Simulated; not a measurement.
# Cu2F4, HSE06: a self-consistent calculation at fixed positions

Program: an electronic-structure code (development build), plane waves with its own PAW datasets. The cell is a known structure type with other elements put in, then strained and with its atoms displaced. It was generated, and needn't be a real material.

## Input

Lengths are in Å, energies in eV and positions fractional. Keys for the starting density, mixing and convergence are left out.

```yaml
crystal:
  lattice:
    - [4.900346, -0.028485, 0.053225]
    - [-0.028485, 4.907808, -0.070196]
    - [0.036343, -0.047931, 3.462702]
  atoms:
    - { symbol: Cu, position: [4.1e-05, 0.987547, 0.969875], spin: 1.0 }
    - { symbol: Cu, position: [0.504923, 0.478903, 0.460874], spin: -1.0 }
    - { symbol: F, position: [0.303905, 0.257322, 0.026846] }
    - { symbol: F, position: [0.210656, 0.811166, 0.492181] }
    - { symbol: F, position: [0.686138, 0.710624, 0.998266] }
    - { symbol: F, position: [0.808878, 0.18126, 0.44759] }
kpoints:
  mp_grid: { grid: [4, 4, 5], shift: [0, 0, 0] }
magnetization:
  spin_polarized: true
scf:
  occupations: { method: fermi_dirac }
hamiltonian:
  pseudopotentials: { kind: paw }
  xc: hse06
basis:
  ecutwfc: 420
```

## Result

- Free energy: -16479.2187 eV per cell, -2746.5364 eV per atom (its zero depends on the PAW datasets)
- Energy extrapolated to zero smearing: -16479.2187 eV per cell
- Valence electrons: 66
- k-points at the start of the run: 42
- Spin: collinear
- Total spin moment of the cell: about 0.0 μB

Electrons near each atom are the smooth valence density's integral over a sphere (radii in Å: Cu 1.40, F 0.96). The spheres may overlap, only waves up to 11 Å⁻¹ are summed, and the values aren't ionic charges. The spin moments are the program's own, from other spheres that don't overlap.

| Atom | Electrons | Spin moment, μB |
|---|---|---|
| Cu 1 | 18.10 | 0.85 |
| Cu 2 | 17.80 | -0.86 |
| F 3 | 6.72 | 0.01 |
| F 4 | 6.70 | -0.01 |
| F 5 | 6.71 | 0.02 |
| F 6 | 6.72 | -0.02 |

Long-wave Fourier components of the smooth valence density, as its integral over the cell times exp(-iG·r), in electrons:

| h k l | d, Å | Re | Im |
|---|---|---|---|
| 0 1 0 | 4.906 | 3.41 | -0.95 |
| 1 0 0 | 4.899 | -0.73 | 0.11 |
| 1 -1 0 | 3.486 | 32.6 | -3.70 |
| 0 0 1 | 3.461 | 0.46 | -3.98 |
| 1 1 0 | 3.447 | 31.5 | 0.91 |
| 0 1 -1 | 2.866 | 24.5 | -2.79 |
| 1 0 1 | 2.855 | 20.9 | 5.62 |
| 1 0 -1 | 2.799 | 19.6 | -5.59 |
| 0 1 1 | 2.792 | 18.4 | 7.60 |
| 1 -1 1 | 2.500 | 17.3 | -0.17 |
| 0 2 0 | 2.453 | 9.78 | 3.29 |
| 2 0 0 | 2.450 | 11.1 | -0.30 |
| 1 1 -1 | 2.448 | -17.9 | 0.72 |
| 1 1 1 | 2.437 | -16.8 | -2.81 |

This state isn't known to be the ground state.
